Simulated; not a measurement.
# Nd3Ge4Li4, r2SCAN: a self-consistent calculation at fixed positions

Program: an electronic-structure code (development build), plane waves with its own PAW datasets. The cell is a known structure type with other elements put in, at an estimated volume. It was generated, and needn't be a real material.

## Input

Lengths are in Å, energies in eV and positions fractional. Keys for the starting density, mixing and convergence are left out.

```yaml
crystal:
  lattice:
    - [0.0, 6.805674, 0.0]
    - [4.41988, 0.0, 0.0]
    - [2.20994, 3.402837, -7.340715]
  atoms:
    - { symbol: Nd, position: [0.0, 0.0, 0.0] }
    - { symbol: Nd, position: [0.36801, 0.86801, 0.26398] }
    - { symbol: Nd, position: [0.63199, 0.13199, 0.73602] }
    - { symbol: Ge, position: [0.68346, 0.5, 0.0] }
    - { symbol: Ge, position: [0.31654, 0.5, 0.0] }
    - { symbol: Ge, position: [0.21324, 0.21324, 0.57352] }
    - { symbol: Ge, position: [0.78676, 0.78676, 0.42648] }
    - { symbol: Li, position: [0.6407, 0.3298, 0.3404] }
    - { symbol: Li, position: [0.0189, 0.3298, 0.3404] }
    - { symbol: Li, position: [0.3593, 0.6702, 0.6596] }
    - { symbol: Li, position: [0.9811, 0.6702, 0.6596] }
kpoints:
  mp_grid: { grid: [3, 4, 3], shift: [0.0, 0.0, 0.0] }
magnetization:
  spin_polarized: false
scf:
  occupations: { method: fermi_dirac }
hamiltonian:
  pseudopotentials: { kind: paw }
  xc: r2scan
basis:
  ecutwfc: 500
```

## Result

- Free energy: -40067.1771 eV per cell, -3642.4706 eV per atom (its zero depends on the PAW datasets)
- Energy extrapolated to zero smearing: -40066.6261 eV per cell
- Valence electrons: 110
- k-points at the start of the run: 19 (the crystal's symmetry wasn't imposed)
- Spin: not polarised

Electrons near each atom are the smooth valence density's integral over a sphere (radii in Å: Nd 1.40, Ge 1.40, Li 1.40). The spheres may overlap, only waves up to 11 Å⁻¹ are summed, and the values aren't ionic charges.

| Atom | Electrons |
|---|---|
| Nd 1 | 11.48 |
| Nd 2 | 11.51 |
| Nd 3 | 11.51 |
| Ge 4 | 13.09 |
| Ge 5 | 13.09 |
| Ge 6 | 13.01 |
| Ge 7 | 13.01 |
| Li 8 | 2.92 |
| Li 9 | 2.92 |
| Li 10 | 2.92 |
| Li 11 | 2.92 |

Long-wave Fourier components of the smooth valence density, as its integral over the cell times exp(-iG·r), in electrons:

| h k l | d, Å | Re | Im |
|---|---|---|---|
| 0 0 1 | 7.341 | 6.77 | 0.00 |
| 1 0 0 | 6.175 | -6.59 | 0.00 |
| 1 0 1 | 6.175 | -6.58 | 0.00 |
| 0 1 0 | 4.232 | -0.46 | 0.00 |
| 0 1 1 | 4.232 | -0.46 | 0.00 |
| 1 0 2 | 3.973 | -4.22 | 0.00 |
| 1 0 -1 | 3.973 | -4.23 | 0.00 |
| 1 1 1 | 3.707 | 19.3 | 0.00 |
| 1 -1 0 | 3.707 | 19.3 | 0.00 |
| 0 0 2 | 3.670 | 23.3 | 0.00 |
| 2 0 1 | 3.403 | 23.6 | 0.00 |
| 1 1 0 | 3.309 | 0.07 | 0.00 |
| 1 1 2 | 3.309 | 0.07 | 0.00 |
| 1 -1 1 | 3.309 | 0.07 | 0.00 |

This state isn't known to be the ground state.
